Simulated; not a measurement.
# La2Au2Ge2, a composed functional: a self-consistent calculation at fixed positions

Program: an electronic-structure code (development build), plane waves with its own PAW datasets. The cell is a known structure type with other elements put in, at an estimated volume. It was generated, and needn't be a real material.

## Input

Lengths are in Å, energies in eV and positions fractional. Keys for the starting density, mixing and convergence are left out.

```yaml
crystal:
  lattice:
    - [4.599039, 0.0, 0.0]
    - [-2.29952, 3.982887, 0.0]
    - [0.0, 0.0, 7.558058]
  atoms:
    - { symbol: La, position: [0.0, 0.0, 0.9628] }
    - { symbol: La, position: [0.0, 0.0, 0.4628] }
    - { symbol: Au, position: [0.3333, 0.6667, 0.25] }
    - { symbol: Au, position: [0.6666, 0.3333, 0.75] }
    - { symbol: Ge, position: [0.3333, 0.6667, 0.6705] }
    - { symbol: Ge, position: [0.6666, 0.3333, 0.1705] }
kpoints:
  mp_grid: { grid: [3, 3, 1], shift: [0, 0, 0] }
magnetization:
  spin_polarized: false
scf:
  occupations: { method: methfessel_paxton, width: 0.1945 }
hamiltonian:
  pseudopotentials: { kind: paw }
  xc: { preset: r2scan0, exx: 0.296 }
basis:
  ecutwfc: 500
```

## Result

The hybrid ran on the mesh above. Its free energy and density were then corrected to a 5×5×3 mesh, by adding the change that an r2SCAN run showed between the two meshes.

- Free energy: -47458.6886 eV per cell, -7909.7814 eV per atom (its zero depends on the PAW datasets)
- Valence electrons: 88
- k-points at the start of the run: 4
- Spin: not polarised

Electrons near each atom are the smooth valence density's integral over a sphere (radii in Å: La 1.40, Au 1.40, Ge 1.40). The spheres may overlap, only waves up to 11 Å⁻¹ are summed, and the values aren't ionic charges.

| Atom | Electrons |
|---|---|
| La 1 | 8.15 |
| La 2 | 8.15 |
| Au 3 | 17.98 |
| Au 4 | 17.98 |
| Ge 5 | 12.94 |
| Ge 6 | 12.94 |

Long-wave Fourier components of the smooth valence density, as its integral over the cell times exp(-iG·r), in electrons:

| h k l | d, Å | Re | Im |
|---|---|---|---|
| 0 1 0 | 3.983 | -13.9 | 0.00 |
| 1 0 0 | 3.983 | -13.9 | -0.01 |
| 1 -1 0 | 3.983 | -13.9 | -0.01 |
| 0 0 2 | 3.779 | -29.7 | -13.4 |
| 0 1 1 | 3.524 | 7.02 | -8.86 |
| 0 1 -1 | 3.524 | -7.02 | -8.86 |
| 1 0 1 | 3.524 | -7.02 | 8.86 |
| 1 0 -1 | 3.524 | 7.02 | 8.87 |
| 1 -1 1 | 3.524 | 7.02 | -8.86 |
| 1 -1 -1 | 3.524 | -7.02 | -8.87 |
| 0 1 2 | 2.741 | 21.6 | 10.7 |
| 0 1 -2 | 2.741 | 21.6 | -10.7 |
| 1 0 2 | 2.741 | 21.6 | 10.8 |
| 1 0 -2 | 2.741 | 21.6 | -10.7 |

This state isn't known to be the ground state.
